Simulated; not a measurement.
# TlCS2, PBE: a self-consistent calculation at fixed positions

Program: an electronic-structure code (development build), plane waves with its own PAW datasets. The cell is a known structure type with other elements put in, at an estimated volume. It was generated, and needn't be a real material.

## Input

Lengths are in Å, energies in eV and positions fractional. Keys for the starting density, mixing and convergence are left out.

```yaml
crystal:
  lattice:
    - [1.837901, 3.183337, 0.0]
    - [-1.837901, 3.183337, 0.0]
    - [-1.837901, 1.061109, 6.652888]
  atoms:
    - { symbol: Tl, position: [0.0, 0.0, 0.0] }
    - { symbol: C, position: [0.5, 0.0, 0.5] }
    - { symbol: S, position: [0.2345, 0.531, 0.7035] }
    - { symbol: S, position: [0.7655, 0.469, 0.2965] }
kpoints:
  mp_grid: { grid: [6, 6, 3], shift: [0.0, 0.5, 0.5] }
magnetization:
  spin_polarized: false
scf:
  occupations: { method: fermi_dirac, width: 0.0815 }
  lower_state_search: "off"
hamiltonian:
  pseudopotentials: { kind: paw }
  xc: pbe
basis:
  ecutwfc: 420
```

## Result

- Free energy: -13494.0224 eV per cell, -3373.5056 eV per atom (its zero depends on the PAW datasets)
- Energy extrapolated to zero smearing: -13493.9966 eV per cell
- Valence electrons: 29
- k-points at the start of the run: 33
- Spin: not polarised

Electrons near each atom are the smooth valence density's integral over a sphere (radii in Å: Tl 1.40, C 1.06, S 1.32). The spheres may overlap, only waves up to 11 Å⁻¹ are summed, and the values aren't ionic charges.

| Atom | Electrons |
|---|---|
| Tl 1 | 11.20 |
| C 2 | 2.99 |
| S 3 | 5.05 |
| S 4 | 5.05 |

Long-wave Fourier components of the smooth valence density, as its integral over the cell times exp(-iG·r), in electrons:

| h k l | d, Å | Re | Im |
|---|---|---|---|
| 0 0 1 | 6.653 | 4.70 | 0.00 |
| 0 0 2 | 3.326 | 4.87 | 0.00 |
| 0 1 1 | 3.144 | 5.51 | 0.00 |
| 1 0 0 | 3.144 | 5.51 | 0.00 |
| 1 1 0 | 3.144 | 5.51 | 0.00 |
| 0 1 0 | 3.033 | 4.02 | 0.00 |
| 1 1 1 | 3.033 | 4.02 | 0.00 |
| 1 0 -1 | 3.033 | 4.02 | 0.00 |
| 0 1 2 | 2.684 | 11.7 | 0.00 |
| 1 1 -1 | 2.684 | 11.7 | 0.00 |
| 1 0 1 | 2.684 | 11.7 | 0.00 |
| 0 1 -1 | 2.489 | 5.41 | 0.00 |
| 1 1 2 | 2.489 | 5.42 | 0.00 |
| 1 0 -2 | 2.489 | 5.42 | 0.00 |

This state isn't known to be the ground state.
